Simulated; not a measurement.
# K2Ge2Cl2, PBE: a self-consistent calculation at fixed positions

Program: an electronic-structure code (development build), plane waves with its own PAW datasets. The cell is a known structure type with other elements put in, at an estimated volume. It was generated, and needn't be a real material.

## Input

Lengths are in Å, energies in eV and positions fractional. Keys for the starting density, mixing and convergence are left out.

```yaml
crystal:
  lattice:
    - [4.825056, 0.0, 0.0]
    - [0.0, 4.825056, 0.0]
    - [0.0, 0.0, 8.606073]
  atoms:
    - { symbol: K, position: [0.25, 0.25, 0.618] }
    - { symbol: K, position: [0.75, 0.75, 0.382] }
    - { symbol: Ge, position: [0.25, 0.25, 0.217] }
    - { symbol: Ge, position: [0.75, 0.75, 0.783] }
    - { symbol: Cl, position: [0.75, 0.25, 0.0] }
    - { symbol: Cl, position: [0.25, 0.75, 0.0] }
kpoints:
  mp_grid: { grid: [4, 4, 2], shift: [0.5, 0.5, 0.5] }
magnetization:
  spin_polarized: false
scf:
  occupations: { method: fermi_dirac }
  lower_state_search: "off"
hamiltonian:
  pseudopotentials: { kind: paw }
  xc: pbe
basis:
  ecutwfc: 420
```

## Result

- Free energy: -13824.2268 eV per cell, -2304.0378 eV per atom (its zero depends on the PAW datasets)
- Energy extrapolated to zero smearing: -13824.1535 eV per cell
- Valence electrons: 60
- k-points at the start of the run: 3
- Spin: not polarised

Electrons near each atom are the smooth valence density's integral over a sphere (radii in Å: K 1.40, Ge 1.40, Cl 1.28). The spheres may overlap, only waves up to 11 Å⁻¹ are summed, and the values aren't ionic charges.

| Atom | Electrons |
|---|---|
| K 1 | 7.84 |
| K 2 | 7.84 |
| Ge 3 | 12.31 |
| Ge 4 | 12.31 |
| Cl 5 | 6.09 |
| Cl 6 | 6.09 |

Long-wave Fourier components of the smooth valence density, as its integral over the cell times exp(-iG·r), in electrons:

| h k l | d, Å | Re | Im |
|---|---|---|---|
| 0 0 1 | 8.606 | 6.45 | 0.00 |
| 0 0 2 | 4.303 | -9.48 | 0.00 |
| 0 1 1 | 4.209 | -13.3 | 0.00 |
| 0 1 -1 | 4.209 | 13.3 | 0.00 |
| 1 0 1 | 4.209 | -13.3 | 0.00 |
| 1 0 -1 | 4.209 | 13.3 | 0.00 |
| 1 1 0 | 3.412 | -23.2 | 0.00 |
| 1 -1 0 | 3.412 | 23.2 | 0.00 |
| 0 1 2 | 3.212 | -18.5 | 0.00 |
| 0 1 -2 | 3.212 | 18.5 | 0.00 |
| 1 0 2 | 3.212 | -18.5 | 0.00 |
| 1 0 -2 | 3.212 | 18.5 | 0.00 |
| 1 1 1 | 3.172 | 11.3 | 0.00 |
| 1 1 -1 | 3.172 | 11.3 | 0.00 |

This state isn't known to be the ground state.
